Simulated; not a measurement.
# Li2P2H4O4, PBE: a self-consistent calculation at fixed positions

Program: an electronic-structure code (development build), plane waves with its own PAW datasets. The cell is strained, with displaced atoms. It was generated, and needn't be a real material.

## Input

Lengths are in Å, energies in eV and positions fractional. Keys for the starting density, mixing and convergence are left out.

```yaml
crystal:
  lattice:
    - [-0.133102, 5.504827, -0.027513]
    - [4.727642, -2.869654, -0.04301]
    - [2.118131, -0.019189, -6.517617]
  atoms:
    - { symbol: Li, position: [0.222383, 0.009502, 0.001454] }
    - { symbol: Li, position: [0.768954, 0.006366, 0.998772] }
    - { symbol: P, position: [0.832211, 0.63218, 0.727488] }
    - { symbol: P, position: [0.187391, 0.385597, 0.267301] }
    - { symbol: H, position: [0.653775, 0.6884, 0.571293] }
    - { symbol: H, position: [0.977884, 0.309844, 0.412496] }
    - { symbol: H, position: [0.358158, 0.318306, 0.429499] }
    - { symbol: H, position: [0.038964, 0.695779, 0.571811] }
    - { symbol: O, position: [0.912948, 0.828833, 0.870239] }
    - { symbol: O, position: [0.084678, 0.160812, 0.146367] }
    - { symbol: O, position: [0.641637, 0.285005, 0.860468] }
    - { symbol: O, position: [0.32057, 0.693039, 0.164771] }
kpoints:
  mp_grid: { grid: [4, 4, 3], shift: [0.5, 0.5, 0.0] }
magnetization:
  spin_polarized: false
scf:
  occupations: { method: fermi_dirac }
  lower_state_search: "off"
hamiltonian:
  pseudopotentials: { kind: paw }
  xc: pbe
basis:
  ecutwfc: 420
```

## Result

- Free energy: -4259.2695 eV per cell, -354.9391 eV per atom (its zero depends on the PAW datasets)
- Energy extrapolated to zero smearing: -4259.2695 eV per cell
- Valence electrons: 44
- k-points at the start of the run: 24
- Spin: not polarised

Electrons near each atom are the smooth valence density's integral over a sphere (radii in Å: Li 1.40, P 1.39, H 0.66, O 0.95). The spheres may overlap, only waves up to 11 Å⁻¹ are summed, and the values aren't ionic charges.

| Atom | Electrons |
|---|---|
| Li 1 | 3.76 |
| Li 2 | 3.40 |
| P 3 | 7.18 |
| P 4 | 8.43 |
| H 5 | 0.69 |
| H 6 | 0.85 |
| H 7 | 0.69 |
| H 8 | 0.77 |
| O 9 | 5.87 |
| O 10 | 5.90 |
| O 11 | 5.81 |
| O 12 | 6.03 |

Long-wave Fourier components of the smooth valence density, as its integral over the cell times exp(-iG·r), in electrons:

| h k l | d, Å | Re | Im |
|---|---|---|---|
| 0 0 1 | 6.491 | 14.9 | -1.04 |
| 1 -1 0 | 4.776 | 5.84 | -0.55 |
| 1 0 0 | 4.565 | 7.42 | -0.81 |
| 0 1 0 | 4.411 | 1.54 | -0.14 |
| 0 1 1 | 4.355 | 3.81 | -0.05 |
| 1 -1 -1 | 4.189 | -14.2 | -1.16 |
| 1 0 1 | 4.086 | -14.1 | -0.32 |
| 1 -1 1 | 3.577 | 16.0 | -0.70 |
| 1 0 -1 | 3.460 | 17.0 | 1.18 |
| 0 0 2 | 3.245 | -2.75 | 0.65 |
| 0 1 -1 | 3.202 | 9.34 | -1.03 |
| 0 1 2 | 3.139 | 9.01 | -0.46 |
| 1 -1 -2 | 2.916 | -7.93 | -1.41 |
| 1 0 2 | 2.895 | -10.3 | 0.85 |

This state isn't known to be the ground state.
